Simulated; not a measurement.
# Pt3Mn3Si3, PBE: a self-consistent calculation at fixed positions

Program: an electronic-structure code (development build), plane waves with its own PAW datasets. The cell is a known structure type with other elements put in, then strained and with its atoms displaced. It was generated, and needn't be a real material.

## Input

Lengths are in Å, energies in eV and positions fractional. Keys for the starting density, mixing and convergence are left out.

```yaml
crystal:
  lattice:
    - [6.353139, 0.306926, 0.066907]
    - [-2.910764, 5.251194, 0.018718]
    - [0.037051, 0.03336, 3.452186]
  atoms:
    - { symbol: Pt, position: [0.590586, 0.000913, 0.502727] }
    - { symbol: Pt, position: [0.420509, 0.411856, 0.492142] }
    - { symbol: Pt, position: [0.029063, 0.615438, 0.490893] }
    - { symbol: Mn, position: [0.250335, 0.031277, 0.039507] }
    - { symbol: Mn, position: [0.768355, 0.757859, 0.953675] }
    - { symbol: Mn, position: [0.001648, 0.226698, 0.017847] }
    - { symbol: Si, position: [0.32897, 0.65654, 0.996127] }
    - { symbol: Si, position: [0.679959, 0.329443, 0.01993] }
    - { symbol: Si, position: [0.995172, 0.009045, 0.524332] }
kpoints:
  mp_grid: { grid: [3, 4, 5], shift: [0.0, 0.5, 0.5] }
magnetization:
  spin_polarized: false
scf:
  occupations: { method: fermi_dirac, width: 0.0994 }
  lower_state_search: "off"
hamiltonian:
  pseudopotentials: { kind: paw }
  xc: pbe
basis:
  ecutwfc: 420
```

## Result

- Free energy: -51174.3957 eV per cell, -5686.0440 eV per atom (its zero depends on the PAW datasets)
- Energy extrapolated to zero smearing: -51174.2194 eV per cell
- Valence electrons: 111
- k-points at the start of the run: 30
- Spin: not polarised

Electrons near each atom are the smooth valence density's integral over a sphere (radii in Å: Pt 1.40, Mn 1.40, Si 1.40). The spheres may overlap, only waves up to 11 Å⁻¹ are summed, and the values aren't ionic charges.

| Atom | Electrons |
|---|---|
| Pt 1 | 17.15 |
| Pt 2 | 17.17 |
| Pt 3 | 17.15 |
| Mn 4 | 15.04 |
| Mn 5 | 15.00 |
| Mn 6 | 15.28 |
| Si 7 | 3.86 |
| Si 8 | 3.86 |
| Si 9 | 4.69 |

Long-wave Fourier components of the smooth valence density, as its integral over the cell times exp(-iG·r), in electrons:

| h k l | d, Å | Re | Im |
|---|---|---|---|
| 1 0 0 | 5.704 | 3.87 | -1.94 |
| 0 1 0 | 5.385 | 6.42 | -0.74 |
| 1 -1 0 | 5.239 | 7.02 | -0.91 |
| 0 0 1 | 3.451 | -2.03 | -1.80 |
| 1 1 0 | 3.261 | -18.6 | 5.82 |
| 2 -1 0 | 3.165 | -19.2 | -0.08 |
| 1 -2 0 | 3.000 | -17.8 | 5.29 |
| 1 0 1 | 2.989 | 11.5 | 0.13 |
| 0 1 1 | 2.929 | 11.4 | -4.80 |
| 1 0 -1 | 2.918 | 23.1 | 1.86 |
| 1 -1 1 | 2.893 | 16.9 | 2.39 |
| 0 1 -1 | 2.882 | 20.5 | -2.36 |
| 1 -1 -1 | 2.872 | 20.3 | -2.30 |
| 2 0 0 | 2.852 | 9.64 | -2.14 |

This state isn't known to be the ground state.
